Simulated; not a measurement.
# Li2, PBE: a self-consistent calculation at fixed positions

Program: an electronic-structure code (development build), plane waves with its own PAW datasets. The cell is a known structure type with other elements put in, at an estimated volume. It was generated, and needn't be a real material.

## Input

Lengths are in Å, energies in eV and positions fractional. Keys for the starting density, mixing and convergence are left out.

```yaml
crystal:
  lattice:
    - [1.416962, 2.45425, 0.0]
    - [-1.416962, 2.45425, 0.0]
    - [0.0, 0.0, 4.495882]
  atoms:
    - { symbol: Li, position: [0.3333, 0.3334, 0.25] }
    - { symbol: Li, position: [0.6666, 0.6667, 0.75] }
kpoints:
  mp_grid: { grid: [7, 7, 4], shift: [0.0, 0.0, 0.5] }
magnetization:
  spin_polarized: false
scf:
  occupations: { method: fermi_dirac, width: 0.0104 }
  lower_state_search: "off"
hamiltonian:
  pseudopotentials: { kind: paw }
  xc: pbe
basis:
  ecutwfc: 420
```

## Result

- Free energy: -409.2638 eV per cell, -204.6319 eV per atom (its zero depends on the PAW datasets)
- Energy extrapolated to zero smearing: -409.2633 eV per cell
- Valence electrons: 6
- k-points at the start of the run: 32
- Spin: not polarised

Electrons near each atom are the smooth valence density's integral over a sphere (radii in Å: Li 1.40). The spheres may overlap, only waves up to 11 Å⁻¹ are summed, and the values aren't ionic charges.

| Atom | Electrons |
|---|---|
| Li 1 | 2.66 |
| Li 2 | 2.66 |

Long-wave Fourier components of the smooth valence density, as its integral over the cell times exp(-iG·r), in electrons:

| h k l | d, Å | Re | Im |
|---|---|---|---|
| 0 1 0 | 2.454 | -1.62 | 0.00 |
| 1 0 0 | 2.454 | -1.62 | 0.00 |
| 1 1 0 | 2.454 | -1.62 | 0.00 |
| 0 0 2 | 2.248 | -3.11 | 0.00 |
| 1 0 1 | 2.154 | -2.67 | 0.00 |
| 1 0 -1 | 2.154 | 2.67 | 0.00 |
| 0 1 1 | 2.154 | -2.67 | 0.00 |
| 0 1 -1 | 2.154 | 2.67 | 0.00 |
| 1 1 1 | 2.154 | 2.68 | 0.00 |
| 1 1 -1 | 2.154 | -2.68 | 0.00 |
| 1 0 2 | 1.658 | 1.34 | 0.00 |
| 1 0 -2 | 1.658 | 1.34 | 0.00 |
| 0 1 2 | 1.658 | 1.34 | 0.00 |
| 0 1 -2 | 1.658 | 1.34 | 0.00 |

This state isn't known to be the ground state.
